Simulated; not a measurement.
# TeCu2NaO12, PBE: a self-consistent calculation at fixed positions

Program: an electronic-structure code (development build), plane waves with its own PAW datasets. The cell is a known structure type with other elements put in, then strained and with its atoms displaced. It was generated, and needn't be a real material.

## Input

Lengths are in Å, energies in eV and positions fractional. Keys for the starting density, mixing and convergence are left out.

```yaml
crystal:
  lattice:
    - [2.678826, 4.566834, -0.058183]
    - [-2.645195, 4.547418, -0.091007]
    - [0.060012, -0.157476, 9.636696]
  atoms:
    - { symbol: Te, position: [0.033769, 0.96323, 0.996781] }
    - { symbol: Cu, position: [0.331977, 0.348182, 0.026759] }
    - { symbol: Cu, position: [0.697068, 0.65694, 0.000381] }
    - { symbol: Na, position: [0.016944, 0.988779, 0.500486] }
    - { symbol: O, position: [0.320799, 0.720111, 0.103395] }
    - { symbol: O, position: [0.01117, 0.319459, 0.096284] }
    - { symbol: O, position: [0.679194, 0.004467, 0.10438] }
    - { symbol: O, position: [0.037697, 0.660752, 0.882112] }
    - { symbol: O, position: [0.689263, 0.331818, 0.901296] }
    - { symbol: O, position: [0.319245, 0.008599, 0.898886] }
    - { symbol: O, position: [0.273655, 0.707779, 0.394288] }
    - { symbol: O, position: [0.974871, 0.32648, 0.365222] }
    - { symbol: O, position: [0.676441, 0.031142, 0.380514] }
    - { symbol: O, position: [0.02767, 0.689169, 0.633013] }
    - { symbol: O, position: [0.689325, 0.301383, 0.62661] }
    - { symbol: O, position: [0.302792, 0.004132, 0.627658] }
kpoints:
  mp_grid: { grid: [4, 4, 2], shift: [0.0, 0.5, 0.5] }
magnetization:
  spin_polarized: false
scf:
  occupations: { method: fermi_dirac }
  lower_state_search: "off"
hamiltonian:
  pseudopotentials: { kind: paw }
  xc: pbe
basis:
  ecutwfc: 420
```

## Result

- Free energy: -28480.3389 eV per cell, -1780.0212 eV per atom (its zero depends on the PAW datasets)
- Energy extrapolated to zero smearing: -28479.8439 eV per cell
- Valence electrons: 135
- k-points at the start of the run: 16
- Spin: not polarised

Electrons near each atom are the smooth valence density's integral over a sphere (radii in Å: Te 1.40, Cu 1.40, Na 1.40, O 0.95). The spheres may overlap, only waves up to 11 Å⁻¹ are summed, and the values aren't ionic charges.

| Atom | Electrons |
|---|---|
| Te 1 | 15.34 |
| Cu 2 | 18.86 |
| Cu 3 | 18.89 |
| Na 4 | 9.86 |
| O 5 | 5.79 |
| O 6 | 5.60 |
| O 7 | 5.56 |
| O 8 | 5.59 |
| O 9 | 5.49 |
| O 10 | 5.60 |
| O 11 | 5.15 |
| O 12 | 5.08 |
| O 13 | 5.08 |
| O 14 | 5.08 |
| O 15 | 5.07 |
| O 16 | 5.09 |

Long-wave Fourier components of the smooth valence density, as its integral over the cell times exp(-iG·r), in electrons:

| h k l | d, Å | Re | Im |
|---|---|---|---|
| 0 0 1 | 9.632 | 45.5 | -1.65 |
| 0 0 2 | 4.816 | 61.0 | -5.13 |
| 1 0 0 | 4.612 | 10.9 | -4.34 |
| 0 1 0 | 4.581 | 5.42 | 2.63 |
| 1 1 0 | 4.555 | 8.40 | 1.48 |
| 0 1 -1 | 4.182 | -12.0 | 1.64 |
| 1 1 -1 | 4.171 | -16.2 | -2.65 |
| 1 0 -1 | 4.169 | -9.92 | -2.34 |
| 1 0 1 | 4.150 | -10.5 | 1.15 |
| 0 1 1 | 4.094 | -18.0 | 2.64 |
| 1 1 1 | 4.067 | -13.5 | 1.41 |
| 0 1 -2 | 3.365 | 4.33 | 2.56 |
| 1 1 -2 | 3.365 | 0.17 | -2.79 |
| 1 0 -2 | 3.340 | 8.09 | -5.69 |

This state isn't known to be the ground state.
